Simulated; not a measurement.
# Cs2Br6Ni2, PBE: a self-consistent calculation at fixed positions

Program: an electronic-structure code (development build), plane waves with its own PAW datasets. The cell is a crystal's, with a point defect. It was generated, and needn't be a real material.

## Input

Lengths are in Å, energies in eV and positions fractional. Keys for the starting density, mixing and convergence are left out.

```yaml
crystal:
  lattice:
    - [7.468567, 0.099658, -0.118746]
    - [-3.647977, 6.350164, -0.071173]
    - [-0.099109, -0.125813, 6.17119]
  atoms:
    - { symbol: Cs, position: [0.324961, 0.641691, 0.817265] }
    - { symbol: Cs, position: [0.625174, 0.306546, 0.28942] }
    - { symbol: Br, position: [0.007959, 0.995606, 0.000557] }
    - { symbol: Ni, position: [0.95794, 0.992551, 0.48169] }
    - { symbol: Br, position: [0.18283, 0.317015, 0.191151] }
    - { symbol: Br, position: [0.860634, 0.138103, 0.749563] }
    - { symbol: Ni, position: [0.693968, 0.860678, 0.292579] }
    - { symbol: Br, position: [0.861227, 0.700315, 0.703975] }
    - { symbol: Br, position: [0.165058, 0.853229, 0.283939] }
    - { symbol: Br, position: [0.353937, 0.217296, 0.765714] }
kpoints:
  mp_grid: { grid: [3, 3, 3], shift: [0.5, 0.0, 0.0] }
magnetization:
  spin_polarized: false
scf:
  occupations: { method: fermi_dirac }
  lower_state_search: "off"
hamiltonian:
  pseudopotentials: { kind: paw }
  xc: pbe
basis:
  ecutwfc: 420
```

## Result

- Free energy: -39719.0729 eV per cell, -3971.9073 eV per atom (its zero depends on the PAW datasets)
- Energy extrapolated to zero smearing: -39718.8655 eV per cell
- Valence electrons: 96
- k-points at the start of the run: 14
- Spin: not polarised

Electrons near each atom are the smooth valence density's integral over a sphere (radii in Å: Cs 1.40, Br 1.40, Ni 1.38). The spheres may overlap, only waves up to 11 Å⁻¹ are summed, and the values aren't ionic charges.

| Atom | Electrons |
|---|---|
| Cs 1 | 6.71 |
| Cs 2 | 6.70 |
| Br 3 | 6.30 |
| Ni 4 | 17.86 |
| Br 5 | 6.18 |
| Br 6 | 6.22 |
| Ni 7 | 17.41 |
| Br 8 | 6.13 |
| Br 9 | 6.11 |
| Br 10 | 6.13 |

Long-wave Fourier components of the smooth valence density, as the integral over the cell of the density times exp(-iG·r), in electrons:

| h k l | d, Å | Re | Im |
|---|---|---|---|
| 1 0 0 | 6.520 | 17.3 | 12.5 |
| 0 1 0 | 6.394 | 30.7 | 7.42 |
| 1 -1 0 | 6.375 | 32.3 | 13.0 |
| 0 0 1 | 6.165 | -14.6 | -12.4 |
| 1 0 -1 | 4.590 | -21.5 | -17.0 |
| 0 1 -1 | 4.530 | -22.3 | 6.21 |
| 1 -1 -1 | 4.446 | -18.4 | 4.35 |
| 1 -1 1 | 4.417 | -5.62 | -6.89 |
| 1 0 1 | 4.377 | 1.26 | -9.42 |
| 0 1 1 | 4.352 | -8.46 | -16.0 |
| 1 1 0 | 3.744 | 8.53 | 15.2 |
| 2 -1 0 | 3.732 | 6.69 | 9.85 |
| 1 -2 0 | 3.661 | 29.8 | 6.32 |
| 1 1 -1 | 3.275 | -10.2 | -14.3 |

This state isn't known to be the ground state. Spin polarisation was switched off, and a magnetic state may lie much lower.
